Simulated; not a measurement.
# I2Zn2O8H2, r2SCAN: a self-consistent calculation at fixed positions

Program: an electronic-structure code (development build), plane waves with its own PAW datasets. The cell is disordered. It was generated, and needn't be a real material.

## Input

Lengths are in Å, energies in eV and positions fractional. Keys for the starting density, mixing and convergence are left out.

```yaml
crystal:
  lattice:
    - [5.088086, -0.151391, 0.684673]
    - [0.686952, 6.172928, 0.56329]
    - [0.288168, 0.624307, 5.624962]
  atoms:
    - { symbol: I, position: [0.317653, 0.735154, 0.876309] }
    - { symbol: I, position: [0.616782, 0.072616, 0.469117] }
    - { symbol: Zn, position: [0.875221, 0.639254, 0.663926] }
    - { symbol: Zn, position: [0.768097, 0.864626, 0.053127] }
    - { symbol: O, position: [0.472804, 0.165137, 0.890957] }
    - { symbol: O, position: [0.088818, 0.247788, 0.887541] }
    - { symbol: O, position: [0.674843, 0.472678, 0.418754] }
    - { symbol: O, position: [0.121843, 0.147941, 0.431772] }
    - { symbol: O, position: [0.323369, 0.364692, 0.163411] }
    - { symbol: O, position: [0.819303, 0.412187, 0.093251] }
    - { symbol: O, position: [0.217249, 0.825437, 0.350734] }
    - { symbol: O, position: [0.285525, 0.49556, 0.466161] }
    - { symbol: H, position: [0.029789, 0.04279, 0.194997] }
    - { symbol: H, position: [0.756922, 0.311263, 0.845113] }
kpoints:
  mp_grid: { grid: [4, 3, 4], shift: [0.5, 0.5, 0.5] }
magnetization:
  spin_polarized: false
scf:
  occupations: { method: cold, width: 0.0342 }
  lower_state_search: "off"
hamiltonian:
  pseudopotentials: { kind: paw }
  xc: r2scan
basis:
  ecutwfc: 500
```

## Result

- Free energy: -26251.3691 eV per cell, -1875.0978 eV per atom (its zero depends on the PAW datasets)
- Energy extrapolated to zero smearing: -26251.3690 eV per cell
- Valence electrons: 108
- k-points at the start of the run: 24
- Spin: not polarised

Electrons near each atom are the smooth valence density's integral over a sphere (radii in Å: I 1.40, Zn 1.40, O 0.95, H 0.66). The spheres may overlap, only waves up to 11 Å⁻¹ are summed, and the values aren't ionic charges.

| Atom | Electrons |
|---|---|
| I 1 | 14.94 |
| I 2 | 14.79 |
| Zn 3 | 10.86 |
| Zn 4 | 10.81 |
| O 5 | 5.33 |
| O 6 | 5.25 |
| O 7 | 5.30 |
| O 8 | 5.26 |
| O 9 | 5.19 |
| O 10 | 5.28 |
| O 11 | 5.30 |
| O 12 | 5.22 |
| H 13 | 0.41 |
| H 14 | 0.43 |

Long-wave Fourier components of the smooth valence density, as its integral over the cell times exp(-iG·r), in electrons:

| h k l | d, Å | Re | Im |
|---|---|---|---|
| 0 1 0 | 6.095 | 1.73 | 5.25 |
| 0 0 1 | 5.471 | -1.00 | 1.48 |
| 1 0 0 | 5.045 | -6.10 | 1.54 |
| 0 1 1 | 4.526 | -11.8 | 3.63 |
| 1 0 1 | 4.057 | 5.10 | -2.18 |
| 1 1 0 | 4.001 | -6.50 | 8.35 |
| 1 -1 0 | 3.781 | -7.99 | 0.85 |
| 0 1 -1 | 3.731 | 9.47 | 10.4 |
| 1 1 1 | 3.715 | 4.76 | -10.5 |
| 1 0 -1 | 3.437 | -0.54 | -6.02 |
| 1 -1 1 | 3.117 | 7.57 | 0.56 |
| 1 -1 -1 | 3.104 | 2.23 | 16.1 |
| 0 2 0 | 3.047 | -6.78 | -4.26 |
| 0 2 1 | 2.910 | -2.56 | 6.13 |

This state isn't known to be the ground state.
